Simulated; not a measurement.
# Ba2Ag10, a composed functional: a self-consistent calculation at fixed positions

Program: an electronic-structure code (development build), plane waves with its own PAW datasets. The cell is strained, with displaced atoms. It was generated, and needn't be a real material.

## Input

Lengths are in Å, energies in eV and positions fractional. Keys for the starting density, mixing and convergence are left out.

```yaml
crystal:
  lattice:
    - [5.509283, 0.007279, 0.056599]
    - [-2.748338, 5.043133, -0.032044]
    - [0.089965, -0.006874, 9.377505]
  atoms:
    - { symbol: Ba, position: [0.9753, 0.954844, 0.026671] }
    - { symbol: Ba, position: [0.980435, 0.975045, 0.523184] }
    - { symbol: Ag, position: [0.325233, 0.720287, 0.002821] }
    - { symbol: Ag, position: [0.354278, 0.694295, 0.504488] }
    - { symbol: Ag, position: [0.659923, 0.318281, 0.007009] }
    - { symbol: Ag, position: [0.681378, 0.338909, 0.497975] }
    - { symbol: Ag, position: [0.473806, 6.0e-05, 0.251391] }
    - { symbol: Ag, position: [0.491367, 0.006065, 0.76237] }
    - { symbol: Ag, position: [0.475158, 0.482641, 0.247839] }
    - { symbol: Ag, position: [0.461547, 0.470575, 0.763626] }
    - { symbol: Ag, position: [0.020562, 0.516344, 0.249147] }
    - { symbol: Ag, position: [0.038618, 0.511371, 0.75751] }
kpoints:
  mp_grid: { grid: [4, 4, 2], shift: [0.5, 0.0, 0.5] }
magnetization:
  spin_polarized: false
scf:
  occupations: { method: fermi_dirac, width: 0.0111 }
  lower_state_search: "off"
hamiltonian:
  pseudopotentials: { kind: paw }
  xc: { exchange: pbe, correlation: lda }
basis:
  ecutwfc: 420
```

## Result

- Free energy: -88465.4094 eV per cell, -7372.1174 eV per atom (its zero depends on the PAW datasets)
- Energy extrapolated to zero smearing: -88465.4072 eV per cell
- Valence electrons: 210
- k-points at the start of the run: 16
- Spin: not polarised

Electrons near each atom are the smooth valence density's integral over a sphere (radii in Å: Ba 1.40, Ag 1.40). The spheres may overlap, only waves up to 11 Å⁻¹ are summed, and the values aren't ionic charges.

| Atom | Electrons |
|---|---|
| Ba 1 | 7.46 |
| Ba 2 | 7.42 |
| Ag 3 | 18.26 |
| Ag 4 | 18.15 |
| Ag 5 | 18.17 |
| Ag 6 | 18.11 |
| Ag 7 | 18.19 |
| Ag 8 | 18.18 |
| Ag 9 | 18.16 |
| Ag 10 | 18.19 |
| Ag 11 | 18.20 |
| Ag 12 | 18.23 |

Long-wave Fourier components of the smooth valence density, as the integral over the cell of the density times exp(-iG·r), in electrons:

| h k l | d, Å | Re | Im |
|---|---|---|---|
| 0 0 1 | 9.376 | 3.97 | -1.17 |
| 0 1 0 | 5.047 | -43.5 | 2.92 |
| 1 0 0 | 4.841 | -52.0 | -13.0 |
| 1 -1 0 | 4.830 | -58.2 | -3.85 |
| 0 0 2 | 4.688 | -19.7 | 0.09 |
| 0 1 -1 | 4.447 | 1.36 | -0.17 |
| 0 1 1 | 4.441 | 4.28 | 0.52 |
| 1 0 1 | 4.331 | 0.97 | -2.90 |
| 1 -1 1 | 4.326 | -8.77 | -3.60 |
| 1 0 -1 | 4.272 | -3.42 | -2.93 |
| 1 -1 -1 | 4.262 | 0.29 | -4.40 |
| 0 1 -2 | 3.437 | 13.4 | 8.80 |
| 0 1 2 | 3.432 | 16.1 | 3.59 |
| 1 0 2 | 3.396 | 8.13 | 11.0 |

This state isn't known to be the ground state.
